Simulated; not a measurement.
# Ba2NiO6W, r2SCAN: a self-consistent calculation at fixed positions

Program: an electronic-structure code (development build), plane waves with its own PAW datasets. The cell is a known structure type with other elements put in, then strained and with its atoms displaced. It was generated, and needn't be a real material.

## Input

Lengths are in Å, energies in eV and positions fractional. Keys for the starting density, mixing and convergence are left out.

```yaml
crystal:
  lattice:
    - [0.042884, 4.157344, 4.05041]
    - [4.108591, -0.038354, 4.131649]
    - [4.033813, 4.163804, 0.036425]
  atoms:
    - { symbol: Ba, position: [0.244672, 0.241952, 0.249815] }
    - { symbol: Ba, position: [0.686226, 0.783549, 0.773796] }
    - { symbol: Ni, position: [0.023253, 0.028084, 0.018796] }
    - { symbol: O, position: [0.740813, 0.232385, 0.298898] }
    - { symbol: O, position: [0.2545, 0.763421, 0.217074] }
    - { symbol: O, position: [0.248803, 0.700222, 0.728019] }
    - { symbol: O, position: [0.7568, 0.223132, 0.752584] }
    - { symbol: O, position: [0.273732, 0.279324, 0.718306] }
    - { symbol: O, position: [0.703613, 0.76676, 0.307119] }
    - { symbol: W, position: [0.514684, 0.541705, 0.470729] }
kpoints:
  mp_grid: { grid: [4, 4, 4], shift: [0.5, 0.5, 0.5] }
magnetization:
  spin_polarized: false
scf:
  occupations: { method: fermi_dirac }
  lower_state_search: "off"
hamiltonian:
  pseudopotentials: { kind: paw }
  xc: r2scan
basis:
  ecutwfc: 500
```

## Result

- Free energy: -31588.8309 eV per cell, -3158.8831 eV per atom (its zero depends on the PAW datasets)
- Energy extrapolated to zero smearing: -31588.7314 eV per cell
- Valence electrons: 88
- k-points at the start of the run: 32
- Spin: not polarised

Electrons near each atom are the smooth valence density's integral over a sphere (radii in Å: Ba 1.40, Ni 1.38, O 0.95, W 1.40). The spheres may overlap, only waves up to 11 Å⁻¹ are summed, and the values aren't ionic charges.

| Atom | Electrons |
|---|---|
| Ba 1 | 7.40 |
| Ba 2 | 7.45 |
| Ni 3 | 17.76 |
| O 4 | 5.73 |
| O 5 | 5.74 |
| O 6 | 5.86 |
| O 7 | 5.61 |
| O 8 | 5.70 |
| O 9 | 5.89 |
| W 10 | 13.75 |

Long-wave Fourier components of the smooth valence density, as its integral over the cell times exp(-iG·r), in electrons:

| h k l | d, Å | Re | Im |
|---|---|---|---|
| 0 1 0 | 4.809 | 7.14 | -0.57 |
| 1 1 1 | 4.751 | 0.85 | -5.70 |
| 0 0 1 | 4.692 | 2.37 | -3.05 |
| 1 0 0 | 4.682 | 0.70 | -2.03 |
| 1 0 1 | 4.179 | 23.6 | -5.93 |
| 1 1 0 | 4.071 | 22.9 | -6.14 |
| 0 1 1 | 4.048 | 23.8 | -5.57 |
| 0 1 -1 | 2.932 | 17.5 | -0.23 |
| 1 -1 0 | 2.919 | 17.1 | 7.54 |
| 1 2 1 | 2.913 | 16.1 | -9.82 |
| 2 1 1 | 2.901 | 14.6 | -5.69 |
| 1 1 2 | 2.897 | 16.4 | -11.3 |
| 1 0 -1 | 2.830 | 17.9 | -3.76 |
| 1 -1 1 | 2.526 | 3.85 | -3.71 |

This state isn't known to be the ground state.
